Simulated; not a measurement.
# TaO2H2I2, PBE: a self-consistent calculation at fixed positions

Program: an electronic-structure code (development build), plane waves with its own PAW datasets. The system is an isolated atom, molecule or cluster in a periodic box.

## Input

Lengths are in Å, energies in eV and positions fractional. Keys for the starting density, mixing and convergence are left out.

```yaml
crystal:
  lattice:
    - [16.281535, 0.0, 0.0]
    - [0.0, 15.751846, 0.0]
    - [0.0, 0.0, 15.476981]
  atoms:
    - { symbol: Ta, position: [0.470305478, 0.475964795, 0.505749367] }
    - { symbol: O, position: [0.41830561, 0.368249629, 0.569173962] }
    - { symbol: H, position: [0.385708885, 0.385629054, 0.625210392] }
    - { symbol: O, position: [0.419162341, 0.476944214, 0.375121552] }
    - { symbol: H, position: [0.356269338, 0.480700055, 0.374789608] }
    - { symbol: I, position: [0.643730662, 0.463943922, 0.499367049] }
    - { symbol: I, position: [0.425160003, 0.631750371, 0.592232192] }
kpoints:
  mp_grid: { grid: [1, 1, 1], shift: [0.0, 0.0, 0.0] }
magnetization:
  spin_polarized: false
scf:
  occupations: { method: fermi_dirac }
  lower_state_search: "off"
hamiltonian:
  pseudopotentials: { kind: paw }
  xc: pbe
total_charge: 1
basis:
  ecutwfc: 420
```

## Result

- Free energy: -26118.5593 eV per cell, -3731.2228 eV per atom (its zero depends on the PAW datasets)
- Energy extrapolated to zero smearing: -26118.5591 eV per cell
- Valence electrons: 60
- k-points at the start of the run: 1
- Spin: not polarised

Electrons near each atom are the smooth valence density's integral over a sphere (radii in Å: Ta 1.40, O 0.95, H 0.66, I 1.40). The spheres may overlap, only waves up to 11 Å⁻¹ are summed, and the values aren't ionic charges.

| Atom | Electrons |
|---|---|
| Ta 1 | 10.64 |
| O 2 | 5.63 |
| H 3 | 0.83 |
| O 4 | 5.64 |
| H 5 | 0.89 |
| I 6 | 14.96 |
| I 7 | 14.95 |

Long-wave Fourier components of the smooth valence density, as its integral over the cell times exp(-iG·r), in electrons:

| h k l | d, Å | Re | Im |
|---|---|---|---|
| 1 0 0 | 16.282 | -48.6 | -3.86 |
| 0 1 0 | 15.752 | -50.6 | 0.61 |
| 0 0 1 | 15.477 | -53.2 | 7.59 |
| 1 1 0 | 11.321 | 45.5 | -0.85 |
| 1 -1 0 | 11.321 | 35.8 | 2.17 |
| 1 0 1 | 11.217 | 46.0 | -5.55 |
| 1 0 -1 | 11.217 | 39.7 | 7.97 |
| 0 1 1 | 11.040 | 40.4 | -3.18 |
| 0 1 -1 | 11.040 | 50.1 | 4.22 |
| 1 1 1 | 9.137 | -37.5 | 7.29 |
| 1 1 -1 | 9.137 | -43.3 | -3.57 |
| 1 -1 1 | 9.137 | -37.5 | 2.24 |
| 1 -1 -1 | 9.137 | -26.1 | -0.40 |
| 2 0 0 | 8.141 | 22.2 | 12.9 |

This state isn't known to be the ground state.
